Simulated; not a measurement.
# TmP2, a composed functional: a self-consistent calculation at fixed positions

Program: an electronic-structure code (development build), plane waves with its own PAW datasets. The cell is a known structure type with other elements put in, at an estimated volume. It was generated, and needn't be a real material.

## Input

Lengths are in Å, energies in eV and positions fractional. Keys for the starting density, mixing and convergence are left out.

```yaml
crystal:
  lattice:
    - [0.0, 2.956527, 2.956527]
    - [2.956527, 0.0, 2.956527]
    - [2.956527, 2.956527, 0.0]
  atoms:
    - { symbol: Tm, position: [0.0, 0.0, 0.0] }
    - { symbol: P, position: [0.25, 0.25, 0.25] }
    - { symbol: P, position: [0.75, 0.75, 0.75] }
kpoints:
  mp_grid: { grid: [3, 3, 3], shift: [0, 0, 0] }
magnetization:
  spin_polarized: false
scf:
  occupations: { method: fermi_dirac, width: 0.0518 }
hamiltonian:
  pseudopotentials: { kind: paw }
  xc:
    exchange: pbe
    correlation: pbe
    exx: { coeff: 0.133, omega: 0.198 }
basis:
  ecutwfc: 420
```

## Result

The hybrid ran on the mesh above. Its free energy and density were then corrected to a 5×5×5 mesh, by adding the change that a PBE run showed between the two meshes.

- Free energy: -14421.1299 eV per cell, -4807.0433 eV per atom (its zero depends on the PAW datasets)
- Valence electrons: 33
- k-points at the start of the run: 4
- Spin: not polarised

Electrons near each atom are the smooth valence density's integral over a sphere (radii in Å: Tm 1.40, P 1.39). The spheres may overlap, only waves up to 11 Å⁻¹ are summed, and the values aren't ionic charges.

| Atom | Electrons |
|---|---|
| Tm 1 | 21.64 |
| P 2 | 4.70 |
| P 3 | 4.70 |

Long-wave Fourier components of the smooth valence density, as its integral over the cell times exp(-iG·r), in electrons:

| h k l | d, Å | Re | Im |
|---|---|---|---|
| 0 0 1 | 3.414 | 17.0 | 0.00 |
| 0 1 0 | 3.414 | 17.0 | 0.00 |
| 1 0 0 | 3.414 | 17.0 | 0.00 |
| 1 1 1 | 3.414 | 17.0 | 0.00 |
| 0 1 1 | 2.957 | 12.3 | 0.00 |
| 1 0 1 | 2.957 | 12.3 | 0.00 |
| 1 1 0 | 2.957 | 12.3 | 0.00 |
| 0 1 -1 | 2.091 | 13.0 | 0.00 |
| 1 0 -1 | 2.091 | 13.0 | 0.00 |
| 1 1 2 | 2.091 | 13.0 | 0.00 |
| 1 2 1 | 2.091 | 13.0 | 0.00 |
| 1 -1 0 | 2.091 | 13.0 | 0.00 |
| 2 1 1 | 2.091 | 13.0 | 0.00 |
| 0 1 2 | 1.783 | 10.2 | 0.00 |

This state isn't known to be the ground state.
